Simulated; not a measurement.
# Br4S4Sn4, PBEsol with spin-orbit coupling: a self-consistent calculation at fixed positions

Program: an electronic-structure code (development build), plane waves with its own PAW datasets. The cell is a known structure type with other elements put in, at an estimated volume. It was generated, and needn't be a real material.

## Input

Lengths are in Å, energies in eV and positions fractional. Keys for the starting density, mixing and convergence are left out.

```yaml
crystal:
  lattice:
    - [8.091238, 0.0, 0.0]
    - [0.0, 9.59709, 0.0]
    - [0.0, 0.0, 3.892263]
  atoms:
    - { symbol: Br, position: [0.5132, 0.8232, 0.25] }
    - { symbol: Br, position: [0.4868, 0.1768, 0.75] }
    - { symbol: Br, position: [0.0132, 0.6768, 0.25] }
    - { symbol: Br, position: [0.9868, 0.3232, 0.75] }
    - { symbol: S, position: [0.837, 0.0482, 0.25] }
    - { symbol: S, position: [0.163, 0.9518, 0.75] }
    - { symbol: S, position: [0.337, 0.4518, 0.25] }
    - { symbol: S, position: [0.663, 0.5482, 0.75] }
    - { symbol: Sn, position: [0.1231, 0.1321, 0.25] }
    - { symbol: Sn, position: [0.8769, 0.8679, 0.75] }
    - { symbol: Sn, position: [0.6231, 0.3679, 0.25] }
    - { symbol: Sn, position: [0.3769, 0.6321, 0.75] }
kpoints:
  mp_grid: { grid: [3, 2, 5], shift: [0.0, 0.5, 0.5] }
magnetization:
  noncollinear: true
  spin_orbit: true
scf:
  occupations: { method: fermi_dirac }
hamiltonian:
  pseudopotentials: { kind: paw_fr }
  xc: pbesol
basis:
  ecutwfc: 420
```

## Result

- Free energy: -38299.0521 eV per cell, -3191.5877 eV per atom (its zero depends on the PAW datasets)
- Energy extrapolated to zero smearing: -38298.9491 eV per cell
- Valence electrons: 108
- k-points at the start of the run: 6
- Spin: spinor wavefunctions, with every site's spin moment under 0.01 μB

Electrons near each atom are the smooth valence density's integral over a sphere (radii in Å: Br 1.40, S 1.32, Sn 1.40). The spheres may overlap, only waves up to 11 Å⁻¹ are summed, and the values aren't ionic charges.

| Atom | Electrons |
|---|---|
| Br 1 | 6.00 |
| Br 2 | 6.00 |
| Br 3 | 6.00 |
| Br 4 | 6.00 |
| S 5 | 5.29 |
| S 6 | 5.29 |
| S 7 | 5.29 |
| S 8 | 5.29 |
| Sn 9 | 12.15 |
| Sn 10 | 12.15 |
| Sn 11 | 12.15 |
| Sn 12 | 12.15 |

Long-wave Fourier components of the smooth valence density, as its integral over the cell times exp(-iG·r), in electrons:

| h k l | d, Å | Re | Im |
|---|---|---|---|
| 1 1 0 | 6.186 | 22.7 | 0.00 |
| 1 -1 0 | 6.186 | 22.7 | 0.00 |
| 0 2 0 | 4.798 | -1.56 | 0.00 |
| 1 2 0 | 4.127 | -21.5 | 0.00 |
| 1 -2 0 | 4.127 | 21.5 | 0.00 |
| 2 0 0 | 4.046 | 11.0 | 0.00 |
| 2 1 0 | 3.728 | -21.9 | 0.00 |
| 2 -1 0 | 3.728 | 21.9 | 0.00 |
| 0 1 1 | 3.607 | -17.8 | 0.00 |
| 0 1 -1 | 3.607 | 17.8 | 0.00 |
| 1 1 1 | 3.294 | -6.13 | 0.00 |
| 1 1 -1 | 3.294 | 6.13 | 0.00 |
| 1 -1 1 | 3.294 | -6.13 | 0.00 |
| 1 -1 -1 | 3.294 | 6.13 | 0.00 |

This state isn't known to be the ground state.
